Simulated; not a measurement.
# TiPt3, r2SCAN: a self-consistent calculation at fixed positions

Program: an electronic-structure code (development build), plane waves with its own PAW datasets. The cell matches entry 1539263 of the Crystallography Open Database, at 1.044 times its volume per atom.

## Input

Lengths are in Å, energies in eV and positions fractional. Keys for the starting density, mixing and convergence are left out.

```yaml
crystal:
  lattice:
    - [3.953464, 0.0, 0.0]
    - [0.0, 3.953464, 0.0]
    - [0.0, 0.0, 3.953464]
  atoms:
    - { symbol: Ti, position: [0.0, 0.0, 0.0] }
    - { symbol: Pt, position: [0.0, 0.5, 0.5] }
    - { symbol: Pt, position: [0.5, 0.0, 0.5] }
    - { symbol: Pt, position: [0.5, 0.5, 0.0] }
kpoints:
  mp_grid: { grid: [5, 5, 5], shift: [0.0, 0.0, 0.0] }
magnetization:
  spin_polarized: false
scf:
  occupations: { method: fermi_dirac, width: 0.0493 }
  lower_state_search: "off"
hamiltonian:
  pseudopotentials: { kind: paw }
  xc: r2scan
basis:
  ecutwfc: 500
```

## Result

- Free energy: -40118.3804 eV per cell, -10029.5951 eV per atom (its zero depends on the PAW datasets)
- Energy extrapolated to zero smearing: -40118.3724 eV per cell
- Valence electrons: 66
- k-points at the start of the run: 10
- Spin: not polarised

Electrons near each atom are the smooth valence density's integral over a sphere (radii in Å: Ti 1.40, Pt 1.40). The spheres may overlap, only waves up to 11 Å⁻¹ are summed, and the values aren't ionic charges.

| Atom | Electrons |
|---|---|
| Ti 1 | 10.87 |
| Pt 2 | 17.13 |
| Pt 3 | 17.13 |
| Pt 4 | 17.13 |

Long-wave Fourier components of the smooth valence density, as its integral over the cell times exp(-iG·r), in electrons:

| h k l | d, Å | Re | Im |
|---|---|---|---|
| 0 0 1 | 3.954 | -4.64 | 0.00 |
| 0 1 0 | 3.954 | -4.64 | 0.00 |
| 1 0 0 | 3.954 | -4.64 | 0.00 |
| 0 1 1 | 2.796 | -3.37 | 0.00 |
| 0 1 -1 | 2.796 | -3.37 | 0.00 |
| 1 0 1 | 2.796 | -3.37 | 0.00 |
| 1 0 -1 | 2.796 | -3.37 | 0.00 |
| 1 1 0 | 2.796 | -3.37 | 0.00 |
| 1 -1 0 | 2.796 | -3.37 | 0.00 |
| 1 1 1 | 2.283 | 29.1 | 0.00 |
| 1 1 -1 | 2.283 | 29.1 | 0.00 |
| 1 -1 1 | 2.283 | 29.1 | 0.00 |
| 1 -1 -1 | 2.283 | 29.1 | 0.00 |
| 0 0 2 | 1.977 | 23.3 | 0.00 |

This state isn't known to be the ground state.
